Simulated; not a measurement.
# Re4Pd4Sn4, PBEsol: a self-consistent calculation at fixed positions

Program: an electronic-structure code (development build), plane waves with its own PAW datasets. The cell is a known structure type with other elements put in, then strained and with its atoms displaced. It was generated, and needn't be a real material.

## Input

Lengths are in Å, energies in eV and positions fractional. Keys for the starting density, mixing and convergence are left out.

```yaml
crystal:
  lattice:
    - [6.809016, -0.002532, 0.013121]
    - [-0.001585, 4.349182, -0.027551]
    - [0.014005, -0.046972, 7.477109]
  atoms:
    - { symbol: Re, position: [0.965919, 0.221004, 0.699036] }
    - { symbol: Re, position: [0.479156, 0.74806, 0.18023] }
    - { symbol: Re, position: [0.533889, 0.219974, 0.801511] }
    - { symbol: Re, position: [0.007328, 0.74736, 0.337352] }
    - { symbol: Pd, position: [0.226021, 0.263492, 0.082143] }
    - { symbol: Pd, position: [0.331492, 0.752148, 0.589947] }
    - { symbol: Pd, position: [0.68423, 0.192912, 0.391951] }
    - { symbol: Pd, position: [0.813929, 0.738008, 0.940172] }
    - { symbol: Sn, position: [0.317441, 0.119236, 0.399113] }
    - { symbol: Sn, position: [0.173962, 0.799722, 0.87832] }
    - { symbol: Sn, position: [0.824078, 0.239637, 0.104021] }
    - { symbol: Sn, position: [0.709208, 0.837029, 0.603055] }
kpoints:
  mp_grid: { grid: [3, 4, 3], shift: [0.0, 0.0, 0.5] }
magnetization:
  spin_polarized: false
scf:
  occupations: { method: fermi_dirac }
  lower_state_search: "off"
hamiltonian:
  pseudopotentials: { kind: paw }
  xc: pbesol
basis:
  ecutwfc: 420
```

## Result

- Free energy: -94362.0486 eV per cell, -7863.5041 eV per atom (its zero depends on the PAW datasets)
- Energy extrapolated to zero smearing: -94361.8237 eV per cell
- Valence electrons: 188
- k-points at the start of the run: 19
- Spin: not polarised

Electrons near each atom are the smooth valence density's integral over a sphere (radii in Å: Re 1.40, Pd 1.40, Sn 1.40). The spheres may overlap, only waves up to 11 Å⁻¹ are summed, and the values aren't ionic charges.

| Atom | Electrons |
|---|---|
| Re 1 | 13.39 |
| Re 2 | 13.31 |
| Re 3 | 13.32 |
| Re 4 | 13.24 |
| Pd 5 | 17.46 |
| Pd 6 | 17.82 |
| Pd 7 | 17.80 |
| Pd 8 | 17.62 |
| Sn 9 | 12.97 |
| Sn 10 | 12.59 |
| Sn 11 | 12.61 |
| Sn 12 | 12.93 |

Long-wave Fourier components of the smooth valence density, as its integral over the cell times exp(-iG·r), in electrons:

| h k l | d, Å | Re | Im |
|---|---|---|---|
| 0 0 1 | 7.477 | 0.57 | -0.58 |
| 1 0 0 | 6.809 | -2.65 | 3.63 |
| 1 0 1 | 5.044 | 10.6 | 3.26 |
| 1 0 -1 | 5.025 | 16.7 | -2.72 |
| 0 1 0 | 4.349 | 23.9 | 2.67 |
| 0 1 -1 | 3.780 | -1.40 | -5.70 |
| 0 1 1 | 3.739 | -24.3 | -2.44 |
| 0 0 2 | 3.738 | 6.74 | 0.14 |
| 1 -1 0 | 3.666 | -11.5 | -0.72 |
| 1 1 0 | 3.664 | 1.20 | 3.78 |
| 2 0 0 | 3.405 | -25.6 | 10.7 |
| 1 -1 1 | 3.308 | 19.0 | -3.41 |
| 1 1 -1 | 3.301 | -11.8 | -7.38 |
| 1 0 2 | 3.282 | -6.82 | 4.93 |

This state isn't known to be the ground state.
